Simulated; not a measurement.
# Nb2S2C, r2SCAN: a self-consistent calculation at fixed positions

Program: an electronic-structure code (development build), plane waves with its own PAW datasets. The cell matches entry 1532143 of the Crystallography Open Database, at 1.023 times its volume per atom.

## Input

Lengths are in Å, energies in eV and positions fractional. Keys for the starting density, mixing and convergence are left out.

```yaml
crystal:
  lattice:
    - [1.649565, 2.857123, 0.0]
    - [-1.649565, 2.857123, 0.0]
    - [0.0, -1.904748, 8.553481]
  atoms:
    - { symbol: Nb, position: [0.374, 0.374, 0.122] }
    - { symbol: Nb, position: [0.626, 0.626, 0.878] }
    - { symbol: S, position: [0.23, 0.23, 0.69] }
    - { symbol: S, position: [0.77, 0.77, 0.31] }
    - { symbol: C, position: [0.0, 0.0, 0.0] }
kpoints:
  mp_grid: { grid: [6, 6, 2], shift: [0.5, 0.5, 0.5] }
magnetization:
  spin_polarized: false
scf:
  occupations: { method: gaussian, width: 0.0116 }
  lower_state_search: "off"
hamiltonian:
  pseudopotentials: { kind: paw }
  xc: r2scan
basis:
  ecutwfc: 500
```

## Result

- Free energy: -11195.1258 eV per cell, -2239.0252 eV per atom (its zero depends on the PAW datasets)
- Energy extrapolated to zero smearing: -11195.1258 eV per cell
- Valence electrons: 42
- k-points at the start of the run: 21
- Spin: not polarised

Electrons near each atom are the smooth valence density's integral over a sphere (radii in Å: Nb 1.40, S 1.32, C 1.06). The spheres may overlap, only waves up to 11 Å⁻¹ are summed, and the values aren't ionic charges.

| Atom | Electrons |
|---|---|
| Nb 1 | 11.77 |
| Nb 2 | 11.77 |
| S 3 | 5.42 |
| S 4 | 5.42 |
| C 5 | 4.19 |

Long-wave Fourier components of the smooth valence density, as its integral over the cell times exp(-iG·r), in electrons:

| h k l | d, Å | Re | Im |
|---|---|---|---|
| 0 0 1 | 8.553 | 16.7 | 0.00 |
| 0 0 2 | 4.277 | -1.94 | 0.00 |
| 0 0 3 | 2.851 | -1.90 | 0.00 |
| 0 1 0 | 2.840 | -6.05 | 0.00 |
| 1 0 0 | 2.840 | -6.05 | 0.00 |
| 1 1 -1 | 2.840 | -6.05 | 0.00 |
| 0 1 -1 | 2.789 | -2.40 | 0.00 |
| 1 0 -1 | 2.789 | -2.40 | 0.00 |
| 1 1 0 | 2.789 | -2.39 | 0.00 |
| 0 1 1 | 2.610 | -5.81 | 0.00 |
| 1 0 1 | 2.610 | -5.81 | 0.00 |
| 1 1 -2 | 2.610 | -5.81 | 0.00 |
| 0 1 -2 | 2.496 | 11.3 | 0.00 |
| 1 0 -2 | 2.496 | 11.3 | 0.00 |

This state isn't known to be the ground state.
